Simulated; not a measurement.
# Y2Si2Be2, a composed functional: a self-consistent calculation at fixed positions

Program: an electronic-structure code (development build), plane waves with its own PAW datasets. The cell is disordered. It was generated, and needn't be a real material.

## Input

Lengths are in Å, energies in eV and positions fractional. Keys for the starting density, mixing and convergence are left out.

```yaml
crystal:
  lattice:
    - [5.045572, -1.256247, -0.209651]
    - [-0.437556, 4.490156, -0.097122]
    - [-0.555479, 0.654869, 4.964546]
  atoms:
    - { symbol: "Y", position: [0.04567, 0.456681, 0.298635] }
    - { symbol: "Y", position: [0.467713, 0.512221, 0.888418] }
    - { symbol: Si, position: [0.30747, 0.019211, 0.550538] }
    - { symbol: Si, position: [0.974334, 0.633536, 0.755627] }
    - { symbol: Be, position: [0.751466, 0.073215, 0.664441] }
    - { symbol: Be, position: [0.022521, 0.995701, 0.015067] }
kpoints:
  mp_grid: { grid: [4, 4, 4], shift: [0.5, 0.0, 0.5] }
magnetization:
  spin_polarized: false
scf:
  occupations: { method: fermi_dirac }
  lower_state_search: "off"
hamiltonian:
  pseudopotentials: { kind: paw }
  xc: { exchange: r2scan, correlation: pbesol }
basis:
  ecutwfc: 500
```

## Result

- Free energy: -9201.6650 eV per cell, -1533.6108 eV per atom (its zero depends on the PAW datasets)
- Energy extrapolated to zero smearing: -9201.6068 eV per cell
- Valence electrons: 34
- k-points at the start of the run: 32
- Spin: not polarised

Electrons near each atom are the smooth valence density's integral over a sphere (radii in Å: Y 1.40, Si 1.40, Be 1.31). The spheres may overlap, only waves up to 11 Å⁻¹ are summed, and the values aren't ionic charges.

| Atom | Electrons |
|---|---|
| Y 1 | 9.18 |
| Y 2 | 9.07 |
| Si 3 | 3.59 |
| Si 4 | 3.83 |
| Be 5 | 1.97 |
| Be 6 | 2.05 |

Long-wave Fourier components of the smooth valence density, as its integral over the cell times exp(-iG·r), in electrons:

| h k l | d, Å | Re | Im |
|---|---|---|---|
| 0 0 1 | 4.948 | 1.99 | 2.02 |
| 1 0 0 | 4.852 | 2.85 | -4.76 |
| 0 1 0 | 4.246 | -11.4 | -0.47 |
| 1 -1 0 | 3.865 | -0.22 | 2.74 |
| 1 0 -1 | 3.753 | -3.56 | 9.43 |
| 1 -1 -1 | 3.345 | 4.07 | -5.99 |
| 0 1 1 | 3.329 | -6.17 | 2.70 |
| 1 0 1 | 3.234 | -5.84 | -7.42 |
| 0 1 -1 | 3.124 | -1.03 | -0.22 |
| 1 -1 1 | 2.815 | 7.78 | 6.95 |
| 1 1 0 | 2.784 | -0.90 | 0.88 |
| 2 -1 0 | 2.474 | -6.99 | 0.80 |
| 0 0 2 | 2.474 | -2.36 | 5.90 |
| 1 1 -1 | 2.472 | 5.41 | -5.49 |

This state isn't known to be the ground state.
